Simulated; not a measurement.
# Au2Ho2, PBE: a self-consistent calculation at fixed positions

Program: an electronic-structure code (development build), plane waves with its own PAW datasets. The cell matches entry 1510177 of the Crystallography Open Database, at 1.034 times its volume per atom.

## Input

Lengths are in Å, energies in eV and positions fractional. Keys for the starting density, mixing and convergence are left out.

```yaml
crystal:
  lattice:
    - [7.16233726, 0.0, 0.0]
    - [0.0, 3.58116863, 0.0]
    - [0.0, 0.0, 3.58116863]
  atoms:
    - { symbol: Au, position: [0.0, 0.0, 0.0] }
    - { symbol: Au, position: [0.5, 0.0, 0.0] }
    - { symbol: Ho, position: [0.25, 0.5, 0.5] }
    - { symbol: Ho, position: [0.75, 0.5, 0.5] }
kpoints:
  mp_grid: { grid: [3, 5, 5], shift: [0.0, 0.5, 0.5] }
magnetization:
  spin_polarized: true
scf:
  occupations: { method: fermi_dirac }
hamiltonian:
  pseudopotentials: { kind: paw }
  xc: pbe
basis:
  ecutwfc: 420
```

## Result

- Free energy: -48940.7767 eV per cell, -12235.1942 eV per atom (its zero depends on the PAW datasets)
- Energy extrapolated to zero smearing: -48940.6369 eV per cell
- Valence electrons: 80
- k-points at the start of the run: 38 (the crystal's symmetry wasn't imposed)
- Spin: collinear
- Total spin moment of the cell: about 7.2 μB

Electrons near each atom are the smooth valence density's integral over a sphere (radii in Å: Au 1.40, Ho 1.40). The spheres may overlap, only waves up to 11 Å⁻¹ are summed, and the values aren't ionic charges. The spin moments are the program's own, from other spheres that don't overlap.

| Atom | Electrons | Spin moment, μB |
|---|---|---|
| Au 1 | 17.90 | 0.01 |
| Au 2 | 17.90 | 0.01 |
| Ho 3 | 18.90 | 3.52 |
| Ho 4 | 18.90 | 3.52 |

Long-wave Fourier components of the smooth valence density, as its integral over the cell times exp(-iG·r), in electrons:

| h k l | d, Å | Re | Im |
|---|---|---|---|
| 0 0 1 | 3.581 | -3.20 | 0.00 |
| 0 1 0 | 3.581 | -3.20 | 0.00 |
| 2 0 0 | 3.581 | -3.22 | 0.00 |
| 0 1 1 | 2.532 | 43.4 | 0.00 |
| 0 1 -1 | 2.532 | 43.4 | 0.00 |
| 2 0 1 | 2.532 | 43.4 | 0.00 |
| 2 0 -1 | 2.532 | 43.4 | 0.00 |
| 2 1 0 | 2.532 | 43.4 | 0.00 |
| 2 -1 0 | 2.532 | 43.4 | 0.00 |
| 2 1 1 | 2.068 | -4.92 | 0.00 |
| 2 1 -1 | 2.068 | -4.92 | 0.00 |
| 2 -1 1 | 2.068 | -4.92 | 0.00 |
| 2 -1 -1 | 2.068 | -4.93 | 0.00 |
| 0 0 2 | 1.791 | 27.6 | 0.00 |

This state isn't known to be the ground state. An open f shell has many self-consistent states, and a run often ends in a higher one.
